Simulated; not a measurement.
# YSi2, PBE: a self-consistent calculation at fixed positions

Program: an electronic-structure code (development build), plane waves with its own PAW datasets. The cell is strained, with displaced atoms. It was generated, and needn't be a real material.

## Input

Lengths are in Å, energies in eV and positions fractional. Keys for the starting density, mixing and convergence are left out.

```yaml
crystal:
  lattice:
    - [3.838587, 0.06663, -0.022076]
    - [-1.86159, 3.237632, 0.082016]
    - [-0.023862, 0.088592, 4.215029]
  atoms:
    - { symbol: "Y", position: [0.015469, 0.004089, 0.999692] }
    - { symbol: Si, position: [0.348077, 0.670112, 0.491271] }
    - { symbol: Si, position: [0.687589, 0.369152, 0.506289] }
kpoints:
  mp_grid: { grid: [5, 6, 4], shift: [0.5, 0.0, 0.5] }
magnetization:
  spin_polarized: false
scf:
  occupations: { method: fermi_dirac, width: 0.018 }
  lower_state_search: "off"
hamiltonian:
  pseudopotentials: { kind: paw }
  xc: pbe
basis:
  ecutwfc: 420
```

## Result

- Free energy: -5121.2778 eV per cell, -1707.0926 eV per atom (its zero depends on the PAW datasets)
- Energy extrapolated to zero smearing: -5121.2768 eV per cell
- Valence electrons: 19
- k-points at the start of the run: 60
- Spin: not polarised

Electrons near each atom are the smooth valence density's integral over a sphere (radii in Å: Y 1.40, Si 1.40). The spheres may overlap, only waves up to 11 Å⁻¹ are summed, and the values aren't ionic charges.

| Atom | Electrons |
|---|---|
| Y 1 | 9.00 |
| Si 2 | 4.00 |
| Si 3 | 4.00 |

Long-wave Fourier components of the smooth valence density, as its integral over the cell times exp(-iG·r), in electrons:

| h k l | d, Å | Re | Im |
|---|---|---|---|
| 0 0 1 | 4.212 | 2.95 | -0.02 |
| 1 0 0 | 3.361 | 4.51 | -0.42 |
| 0 1 0 | 3.267 | 4.13 | 0.06 |
| 1 -1 0 | 3.259 | 4.59 | -0.43 |
| 1 0 1 | 2.641 | 5.07 | -0.49 |
| 0 1 1 | 2.637 | 5.38 | -0.21 |
| 1 -1 -1 | 2.618 | 4.88 | -0.32 |
| 1 0 -1 | 2.613 | 5.08 | -0.52 |
| 1 -1 1 | 2.538 | 4.69 | -0.28 |
| 0 1 -1 | 2.529 | 4.81 | -0.20 |
| 0 0 2 | 2.106 | 3.36 | 0.02 |
| 1 1 0 | 1.924 | 2.52 | -0.31 |
| 2 -1 0 | 1.918 | 2.47 | -0.43 |
| 1 -2 0 | 1.866 | 2.24 | -0.13 |

This state isn't known to be the ground state.
